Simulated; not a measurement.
# CoLi5Sn4, PBEsol with spin-orbit coupling: a self-consistent calculation at fixed positions

Program: an electronic-structure code (development build), plane waves with its own PAW datasets. The cell is a known structure type with other elements put in, at an estimated volume. It was generated, and needn't be a real material.

## Input

Lengths are in Å, energies in eV and positions fractional. Keys for the starting density, mixing and convergence are left out.

```yaml
crystal:
  lattice:
    - [4.579462, 0.0, 0.0]
    - [-2.289731, 3.96593, 0.0]
    - [-2.289731, 1.321977, 10.280289]
  atoms:
    - { symbol: Co, position: [0.499, 0.501, 0.497] }
    - { symbol: Li, position: [0.591, 0.409, 0.773] }
    - { symbol: Li, position: [0.939, 0.061, 0.817] }
    - { symbol: Sn, position: [0.7673, 0.2327, 0.3019] }
    - { symbol: Sn, position: [0.6785, 0.3215, 0.0355] }
    - { symbol: Li, position: [0.855, 0.145, 0.565] }
    - { symbol: Sn, position: [0.2213, 0.7787, 0.6639] }
    - { symbol: Li, position: [0.06, 0.94, 0.18] }
    - { symbol: Sn, position: [0.3137, 0.6863, 0.9411] }
    - { symbol: Li, position: [0.138, 0.862, 0.414] }
kpoints:
  mp_grid: { grid: [5, 5, 2], shift: [0.5, 0.5, 0.5] }
magnetization:
  noncollinear: true
  spin_orbit: true
scf:
  occupations: { method: gaussian, width: 0.1164 }
hamiltonian:
  pseudopotentials: { kind: paw_fr }
  xc: pbesol
basis:
  ecutwfc: 420
```

## Result

- Free energy: -29915.2834 eV per cell, -2991.5283 eV per atom (its zero depends on the PAW datasets)
- Energy extrapolated to zero smearing: -29915.2534 eV per cell
- Valence electrons: 88
- k-points at the start of the run: 15
- Spin: spinor wavefunctions, with every site's spin moment under 0.01 μB

Electrons near each atom are the smooth valence density's integral over a sphere (radii in Å: Co 1.39, Li 1.40, Sn 1.40). The spheres may overlap, only waves up to 11 Å⁻¹ are summed, and the values aren't ionic charges.

| Atom | Electrons |
|---|---|
| Co 1 | 16.10 |
| Li 2 | 2.84 |
| Li 3 | 2.72 |
| Sn 4 | 12.27 |
| Sn 5 | 12.45 |
| Li 6 | 2.89 |
| Sn 7 | 12.34 |
| Li 8 | 2.64 |
| Sn 9 | 12.42 |
| Li 10 | 2.89 |

Long-wave Fourier components of the smooth valence density, as its integral over the cell times exp(-iG·r), in electrons:

| h k l | d, Å | Re | Im |
|---|---|---|---|
| 0 0 1 | 10.280 | -4.68 | 2.82 |
| 0 0 2 | 5.140 | 16.8 | 1.19 |
| 0 1 0 | 3.933 | -14.7 | -1.02 |
| 1 0 0 | 3.933 | -14.7 | 1.02 |
| 1 -1 -1 | 3.933 | -14.7 | -1.03 |
| 0 1 1 | 3.841 | -14.6 | -3.73 |
| 1 0 -1 | 3.841 | -14.6 | 3.73 |
| 1 -1 0 | 3.841 | -14.6 | -3.74 |
| 0 1 -1 | 3.527 | 21.7 | -0.50 |
| 1 0 1 | 3.527 | 21.7 | 0.50 |
| 1 -1 -2 | 3.527 | 21.7 | -0.49 |
| 0 0 3 | 3.427 | 9.24 | 5.34 |
| 0 1 2 | 3.336 | -17.1 | 0.24 |
| 1 0 -2 | 3.336 | -17.1 | -0.24 |

A later search on this cell and these settings reached a state 32 meV per atom lower, so the state above isn't the ground state.
